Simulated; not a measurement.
# Ca7N2Tl2, PBE with spin-orbit coupling: a self-consistent calculation at fixed positions

Program: an electronic-structure code (development build), plane waves with its own PAW datasets. The cell is a crystal's, with a point defect. It was generated, and needn't be a real material.

## Input

Lengths are in Å, energies in eV and positions fractional. Keys for the starting density, mixing and convergence are left out.

```yaml
crystal:
  lattice:
    - [4.866252, 0.0629, 0.066906]
    - [2.274204, -12.315356, 0.145663]
    - [-0.066633, 0.044231, -5.020373]
  atoms:
    - { symbol: Ca, position: [0.998691, 0.000621, 0.989022] }
    - { symbol: "N", position: [0.098337, 0.810716, 0.050125] }
    - { symbol: "N", position: [0.89091, 0.2034, 0.987751] }
    - { symbol: Ca, position: [0.41068, 0.202438, 0.023769] }
    - { symbol: Ca, position: [0.547333, 0.797837, 0.979512] }
    - { symbol: Ca, position: [0.174692, 0.602965, 0.96485] }
    - { symbol: Ca, position: [0.811531, 0.390491, 0.018016] }
    - { symbol: Tl, position: [0.22785, 0.425067, 0.492513] }
    - { symbol: Tl, position: [0.541535, 0.004005, 0.471466] }
    - { symbol: Ca, position: [0.058378, 0.809629, 0.525641] }
    - { symbol: Ca, position: [0.907125, 0.194403, 0.514369] }
kpoints:
  mp_grid: { grid: [4, 2, 4], shift: [0.5, 0.0, 0.5] }
magnetization:
  noncollinear: true
  spin_orbit: true
scf:
  occupations: { method: methfessel_paxton, width: 0.0194 }
hamiltonian:
  pseudopotentials: { kind: paw_fr }
  xc: pbe
basis:
  ecutwfc: 420
```

## Result

- Free energy: -36451.3232 eV per cell, -3313.7567 eV per atom (its zero depends on the PAW datasets)
- Energy extrapolated to zero smearing: -36451.3230 eV per cell
- Valence electrons: 106
- k-points at the start of the run: 16
- Spin: spinor wavefunctions, with every site's spin moment under 0.01 μB

Electrons near each atom are the smooth valence density's integral over a sphere (radii in Å: Ca 1.40, N 1.02, Tl 1.40). The spheres may overlap, only waves up to 11 Å⁻¹ are summed, and the values aren't ionic charges.

| Atom | Electrons |
|---|---|
| Ca 1 | 8.53 |
| N 2 | 4.73 |
| N 3 | 4.74 |
| Ca 4 | 8.53 |
| Ca 5 | 8.59 |
| Ca 6 | 8.41 |
| Ca 7 | 8.51 |
| Tl 8 | 11.35 |
| Tl 9 | 11.40 |
| Ca 10 | 8.49 |
| Ca 11 | 8.51 |

Long-wave Fourier components of the smooth valence density, as its integral over the cell times exp(-iG·r), in electrons:

| h k l | d, Å | Re | Im |
|---|---|---|---|
| 0 1 0 | 12.342 | 11.6 | -6.60 |
| 0 2 0 | 6.171 | -3.80 | 9.55 |
| 0 0 1 | 5.018 | 11.5 | -0.27 |
| 1 0 0 | 4.796 | 12.5 | -7.09 |
| 1 1 0 | 4.748 | 4.52 | 10.9 |
| 0 1 -1 | 4.679 | -0.30 | 5.39 |
| 0 1 1 | 4.619 | -5.42 | 2.77 |
| 1 -1 0 | 4.236 | -14.0 | 10.7 |
| 1 2 0 | 4.140 | -4.51 | -1.76 |
| 0 3 0 | 4.114 | -10.3 | -7.86 |
| 0 2 -1 | 3.929 | -13.8 | -4.54 |
| 0 2 1 | 3.859 | -9.42 | -7.50 |
| 1 -2 0 | 3.511 | -2.89 | -4.77 |
| 1 0 -1 | 3.508 | 1.74 | 1.03 |

This state isn't known to be the ground state.
